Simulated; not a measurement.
# IBa4H4, PBE: a self-consistent calculation at fixed positions

Program: an electronic-structure code (development build), plane waves with its own PAW datasets. The system is an isolated atom, molecule or cluster in a periodic box.

## Input

Lengths are in Å, energies in eV and positions fractional. Keys for the starting density, mixing and convergence are left out.

```yaml
crystal:
  lattice:
    - [15.545999, 0.0, 0.0]
    - [0.0, 15.820505, 0.0]
    - [0.0, 0.0, 14.446405]
  atoms:
    - { symbol: I, position: [0.466816994, 0.470022248, 0.399999796] }
    - { symbol: Ba, position: [0.355622698, 0.65640754, 0.449808957] }
    - { symbol: H, position: [0.526428316, 0.667220807, 0.488437407] }
    - { symbol: H, position: [0.38409874, 0.558633776, 0.602427055] }
    - { symbol: Ba, position: [0.338655281, 0.400411868, 0.594241551] }
    - { symbol: H, position: [0.512918246, 0.395030466, 0.635567836] }
    - { symbol: Ba, position: [0.641507195, 0.600975856, 0.364432164] }
    - { symbol: H, position: [0.661344719, 0.500329494, 0.523037905] }
    - { symbol: Ba, position: [0.622556055, 0.332779193, 0.509713918] }
kpoints:
  mp_grid: { grid: [1, 1, 1], shift: [0.0, 0.0, 0.0] }
magnetization:
  spin_polarized: false
scf:
  occupations: { method: fermi_dirac }
  lower_state_search: "off"
hamiltonian:
  pseudopotentials: { kind: paw }
  xc: pbe
total_charge: 1
basis:
  ecutwfc: 420
```

## Result

- Free energy: -31371.0989 eV per cell, -3485.6777 eV per atom (its zero depends on the PAW datasets)
- Energy extrapolated to zero smearing: -31370.9504 eV per cell
- Valence electrons: 60
- k-points at the start of the run: 1
- Spin: not polarised

Electrons near each atom are the smooth valence density's integral over a sphere (radii in Å: I 1.40, Ba 1.40, H 0.66). The spheres may overlap, only waves up to 11 Å⁻¹ are summed, and the values aren't ionic charges.

| Atom | Electrons |
|---|---|
| I 1 | 15.10 |
| Ba 2 | 7.29 |
| H 3 | 0.58 |
| H 4 | 0.59 |
| Ba 5 | 7.29 |
| H 6 | 0.58 |
| Ba 7 | 7.29 |
| H 8 | 0.57 |
| Ba 9 | 7.29 |

Long-wave Fourier components of the smooth valence density, as its integral over the cell times exp(-iG·r), in electrons:

| h k l | d, Å | Re | Im |
|---|---|---|---|
| 0 1 0 | 15.820 | -44.9 | -2.65 |
| 1 0 0 | 15.546 | -43.2 | -4.49 |
| 0 0 1 | 14.446 | -48.6 | -12.1 |
| 1 1 0 | 11.088 | 35.3 | 7.03 |
| 1 -1 0 | 11.088 | 31.0 | 1.47 |
| 0 1 1 | 10.668 | 43.3 | 13.5 |
| 0 1 -1 | 10.668 | 28.1 | -7.49 |
| 1 0 1 | 10.583 | 39.7 | 15.0 |
| 1 0 -1 | 10.583 | 30.2 | -6.49 |
| 1 1 1 | 8.796 | -38.0 | -16.6 |
| 1 1 -1 | 8.796 | -22.0 | 3.13 |
| 1 -1 1 | 8.796 | -22.6 | -10.7 |
| 1 -1 -1 | 8.796 | -22.8 | 8.21 |
| 0 2 0 | 7.910 | 14.7 | 4.62 |

This state isn't known to be the ground state.
